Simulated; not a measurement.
# Pb2Cl8, r2SCAN: a self-consistent calculation at fixed positions

Program: an electronic-structure code (development build), plane waves with its own PAW datasets. The cell is disordered. It was generated, and needn't be a real material.

## Input

Lengths are in Å, energies in eV and positions fractional. Keys for the starting density, mixing and convergence are left out.

```yaml
crystal:
  lattice:
    - [6.601316, 0.12805, -1.509209]
    - [-1.397843, 7.508538, 0.020866]
    - [-1.730062, -1.993482, 6.64831]
  atoms:
    - { symbol: Pb, position: [0.175869, 0.015044, 0.852239] }
    - { symbol: Pb, position: [0.73129, 0.62861, 0.338422] }
    - { symbol: Cl, position: [0.340694, 0.133193, 0.370017] }
    - { symbol: Cl, position: [0.993465, 0.740583, 0.068298] }
    - { symbol: Cl, position: [0.546925, 0.535245, 0.67225] }
    - { symbol: Cl, position: [0.725516, 0.021692, 0.998976] }
    - { symbol: Cl, position: [0.107499, 0.313377, 0.586902] }
    - { symbol: Cl, position: [0.801746, 0.263476, 0.754002] }
    - { symbol: Cl, position: [0.344779, 0.814682, 0.52813] }
    - { symbol: Cl, position: [0.113963, 0.419616, 0.225421] }
kpoints:
  mp_grid: { grid: [3, 3, 3], shift: [0.5, 0.0, 0.0] }
magnetization:
  spin_polarized: false
scf:
  occupations: { method: fermi_dirac }
  lower_state_search: "off"
hamiltonian:
  pseudopotentials: { kind: paw }
  xc: r2scan
basis:
  ecutwfc: 500
```

## Result

- Free energy: -32509.0376 eV per cell, -3250.9038 eV per atom (its zero depends on the PAW datasets)
- Energy extrapolated to zero smearing: -32508.8441 eV per cell
- Valence electrons: 84
- k-points at the start of the run: 14
- Spin: not polarised

Electrons near each atom are the smooth valence density's integral over a sphere (radii in Å: Pb 1.40, Cl 1.28). The spheres may overlap, only waves up to 11 Å⁻¹ are summed, and the values aren't ionic charges.

| Atom | Electrons |
|---|---|
| Pb 1 | 11.63 |
| Pb 2 | 11.58 |
| Cl 3 | 6.01 |
| Cl 4 | 6.03 |
| Cl 5 | 6.00 |
| Cl 6 | 6.04 |
| Cl 7 | 6.02 |
| Cl 8 | 5.97 |
| Cl 9 | 6.02 |
| Cl 10 | 5.99 |

Long-wave Fourier components of the smooth valence density, as its integral over the cell times exp(-iG·r), in electrons:

| h k l | d, Å | Re | Im |
|---|---|---|---|
| 0 1 0 | 7.093 | 1.77 | 0.29 |
| 0 0 1 | 6.016 | -4.45 | 2.20 |
| 1 0 -1 | 5.913 | 7.27 | 5.00 |
| 1 0 0 | 5.774 | 7.57 | -2.90 |
| 0 1 -1 | 5.623 | 4.41 | -10.5 |
| 1 -1 0 | 5.332 | 8.21 | -8.48 |
| 1 1 -1 | 4.598 | -3.27 | -7.32 |
| 1 -1 -1 | 4.488 | 0.47 | -0.17 |
| 0 1 1 | 3.972 | 21.1 | 10.1 |
| 1 1 0 | 3.935 | -5.49 | -16.3 |
| 0 2 -1 | 3.642 | 17.1 | -3.50 |
| 1 -1 1 | 3.629 | -4.75 | -4.08 |
| 0 2 0 | 3.546 | 3.63 | -7.55 |
| 1 -2 0 | 3.533 | -16.1 | -11.3 |

This state isn't known to be the ground state.
